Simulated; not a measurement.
# Os3In, PBE: a self-consistent calculation at fixed positions

Program: an electronic-structure code (development build), plane waves with its own PAW datasets. The cell is a known structure type with other elements put in, then strained and with its atoms displaced. It was generated, and needn't be a real material.

## Input

Lengths are in Å, energies in eV and positions fractional. Keys for the starting density, mixing and convergence are left out.

```yaml
crystal:
  lattice:
    - [0.003553, 3.067784, 3.15315]
    - [3.068846, 0.080789, 3.075914]
    - [3.011126, 2.932828, 0.13851]
  atoms:
    - { symbol: Os, position: [0.489074, 0.53088, 0.467027] }
    - { symbol: Os, position: [0.236057, 0.240849, 0.285552] }
    - { symbol: Os, position: [0.757072, 0.764157, 0.754785] }
    - { symbol: In, position: [0.021421, 0.975342, 0.994145] }
kpoints:
  mp_grid: { grid: [5, 5, 5], shift: [0.5, 0.5, 0.5] }
magnetization:
  spin_polarized: false
scf:
  occupations: { method: fermi_dirac, width: 0.1058 }
  lower_state_search: "off"
hamiltonian:
  pseudopotentials: { kind: paw }
  xc: pbe
basis:
  ecutwfc: 420
```

## Result

- Free energy: -39746.1943 eV per cell, -9936.5486 eV per atom (its zero depends on the PAW datasets)
- Energy extrapolated to zero smearing: -39746.1211 eV per cell
- Valence electrons: 61
- k-points at the start of the run: 63
- Spin: not polarised

Electrons near each atom are the smooth valence density's integral over a sphere (radii in Å: Os 1.40, In 1.40). The spheres may overlap, only waves up to 11 Å⁻¹ are summed, and the values aren't ionic charges.

| Atom | Electrons |
|---|---|
| Os 1 | 15.44 |
| Os 2 | 15.41 |
| Os 3 | 15.38 |
| In 4 | 12.46 |

Long-wave Fourier components of the smooth valence density, as its integral over the cell times exp(-iG·r), in electrons:

| h k l | d, Å | Re | Im |
|---|---|---|---|
| 1 1 1 | 3.564 | -2.81 | -0.25 |
| 1 0 0 | 3.560 | -0.57 | -1.87 |
| 0 1 0 | 3.438 | -0.24 | 3.25 |
| 0 0 1 | 3.351 | -3.55 | -1.53 |
| 1 1 0 | 3.039 | -1.49 | -1.12 |
| 0 1 1 | 3.037 | -1.54 | 4.25 |
| 1 0 1 | 2.954 | -1.80 | 3.65 |
| 2 1 1 | 2.199 | 23.2 | -0.70 |
| 1 2 1 | 2.171 | 22.7 | -1.15 |
| 1 -1 0 | 2.138 | 22.0 | 0.44 |
| 1 0 -1 | 2.126 | 21.8 | -0.01 |
| 1 1 2 | 2.098 | 21.1 | -0.66 |
| 0 1 -1 | 2.046 | 20.0 | -0.33 |
| 2 2 1 | 1.873 | 1.44 | 0.34 |

This state isn't known to be the ground state.
